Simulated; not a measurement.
# SnSe4Cu2Hg, PBE: a self-consistent calculation at fixed positions

Program: an electronic-structure code (development build), plane waves with its own PAW datasets. The cell matches entry 1531986 of the Crystallography Open Database, at 0.985 times its volume per atom.

## Input

Lengths are in Å, energies in eV and positions fractional. Keys for the starting density, mixing and convergence are left out.

```yaml
crystal:
  lattice:
    - [0.0, 5.800024, 0.0]
    - [5.800024, 0.0, 0.0]
    - [2.900012, 2.900012, -5.680766]
  atoms:
    - { symbol: Sn, position: [0.5, 0.5, 0.0] }
    - { symbol: Se, position: [0.3973, 0.3973, 0.7236] }
    - { symbol: Se, position: [0.6027, 0.1209, 0.2764] }
    - { symbol: Se, position: [0.8791, 0.8791, 0.7236] }
    - { symbol: Se, position: [0.1209, 0.6027, 0.2764] }
    - { symbol: Cu, position: [0.75, 0.25, 0.5] }
    - { symbol: Cu, position: [0.25, 0.75, 0.5] }
    - { symbol: Hg, position: [0.0, 0.0, 0.0] }
kpoints:
  mp_grid: { grid: [4, 4, 3], shift: [0.0, 0.0, 0.0] }
magnetization:
  spin_polarized: false
scf:
  occupations: { method: tetrahedron }
  lower_state_search: "off"
hamiltonian:
  pseudopotentials: { kind: paw }
  xc: pbe
basis:
  ecutwfc: 420
```

## Result

- Free energy: -54966.2550 eV per cell, -6870.7819 eV per atom (its zero depends on the PAW datasets)
- Valence electrons: 136
- k-points at the start of the run: 17
- Spin: not polarised

Electrons near each atom are the smooth valence density's integral over a sphere (radii in Å: Sn 1.40, Se 1.40, Cu 1.40, Hg 1.40). The spheres may overlap, only waves up to 11 Å⁻¹ are summed, and the values aren't ionic charges.

| Atom | Electrons |
|---|---|
| Sn 1 | 12.34 |
| Se 2 | 15.14 |
| Se 3 | 15.14 |
| Se 4 | 15.14 |
| Se 5 | 15.14 |
| Cu 6 | 18.62 |
| Cu 7 | 18.62 |
| Hg 8 | 18.59 |

Long-wave Fourier components of the smooth valence density, as its integral over the cell times exp(-iG·r), in electrons:

| h k l | d, Å | Re | Im |
|---|---|---|---|
| 0 0 1 | 5.681 | -15.4 | 0.00 |
| 0 1 0 | 5.166 | 3.54 | 0.00 |
| 0 1 1 | 5.166 | 3.54 | 0.00 |
| 1 0 0 | 5.166 | 3.54 | 0.00 |
| 1 0 1 | 5.166 | 3.54 | 0.00 |
| 1 1 1 | 4.101 | -7.21 | 0.00 |
| 1 -1 0 | 4.101 | -7.21 | 0.00 |
| 1 1 0 | 3.325 | 52.7 | 45.5 |
| 1 1 2 | 3.325 | 52.7 | -45.5 |
| 1 -1 1 | 3.325 | 52.7 | 45.5 |
| 1 -1 -1 | 3.325 | 52.7 | -45.5 |
| 0 1 2 | 3.171 | 6.85 | 0.00 |
| 0 1 -1 | 3.171 | 6.85 | 0.00 |
| 1 0 2 | 3.171 | 6.85 | 0.00 |

This state isn't known to be the ground state.
